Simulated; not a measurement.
# KYS2, BLYP: a self-consistent calculation at fixed positions

Program: an electronic-structure code (development build), plane waves with its own PAW datasets. The cell is a known structure type with other elements put in, then strained and with its atoms displaced. It was generated, and needn't be a real material.

## Input

Lengths are in Å, energies in eV and positions fractional. Keys for the starting density, mixing and convergence are left out.

```yaml
crystal:
  lattice:
    - [2.065329, 3.511071, -0.000981]
    - [-2.011703, 3.480109, 0.006557]
    - [-2.043221, 1.15554, 7.2185]
  atoms:
    - { symbol: K, position: [0.050903, 0.967045, 0.014272] }
    - { symbol: "Y", position: [0.451952, 0.0621, 0.488938] }
    - { symbol: S, position: [0.277925, 0.552569, 0.706675] }
    - { symbol: S, position: [0.75745, 0.464365, 0.287447] }
kpoints:
  mp_grid: { grid: [5, 5, 3], shift: [0.0, 0.0, 0.0] }
magnetization:
  spin_polarized: false
scf:
  occupations: { method: fermi_dirac, width: 0.084 }
  lower_state_search: "off"
hamiltonian:
  pseudopotentials: { kind: paw }
  xc: blyp
basis:
  ecutwfc: 420
```

## Result

- Free energy: -7225.7142 eV per cell, -1806.4285 eV per atom (its zero depends on the PAW datasets)
- Energy extrapolated to zero smearing: -7225.7142 eV per cell
- Valence electrons: 32
- k-points at the start of the run: 38
- Spin: not polarised

Electrons near each atom are the smooth valence density's integral over a sphere (radii in Å: K 1.40, Y 1.40, S 1.32). The spheres may overlap, only waves up to 11 Å⁻¹ are summed, and the values aren't ionic charges.

| Atom | Electrons |
|---|---|
| K 1 | 7.88 |
| Y 2 | 8.83 |
| S 3 | 5.39 |
| S 4 | 5.46 |

Long-wave Fourier components of the smooth valence density, as the integral over the cell of the density times exp(-iG·r), in electrons:

| h k l | d, Å | Re | Im |
|---|---|---|---|
| 0 0 1 | 7.214 | -4.11 | -1.36 |
| 0 0 2 | 3.607 | 5.76 | -0.41 |
| 1 0 0 | 3.497 | -0.81 | -3.56 |
| 0 1 1 | 3.456 | -0.23 | 2.60 |
| 1 1 0 | 3.450 | 1.92 | -0.50 |
| 1 0 -1 | 3.371 | 5.02 | 0.92 |
| 1 1 1 | 3.328 | 4.90 | -0.29 |
| 0 1 0 | 3.325 | 4.64 | -0.77 |
| 1 0 1 | 2.962 | 14.7 | -0.60 |
| 0 1 2 | 2.943 | 15.1 | -1.20 |
| 1 1 -1 | 2.934 | 14.2 | -1.70 |
| 1 0 -2 | 2.746 | 2.41 | -1.84 |
| 1 1 2 | 2.721 | 0.51 | -1.66 |
| 0 1 -1 | 2.715 | 2.50 | 3.26 |

This state isn't known to be the ground state.
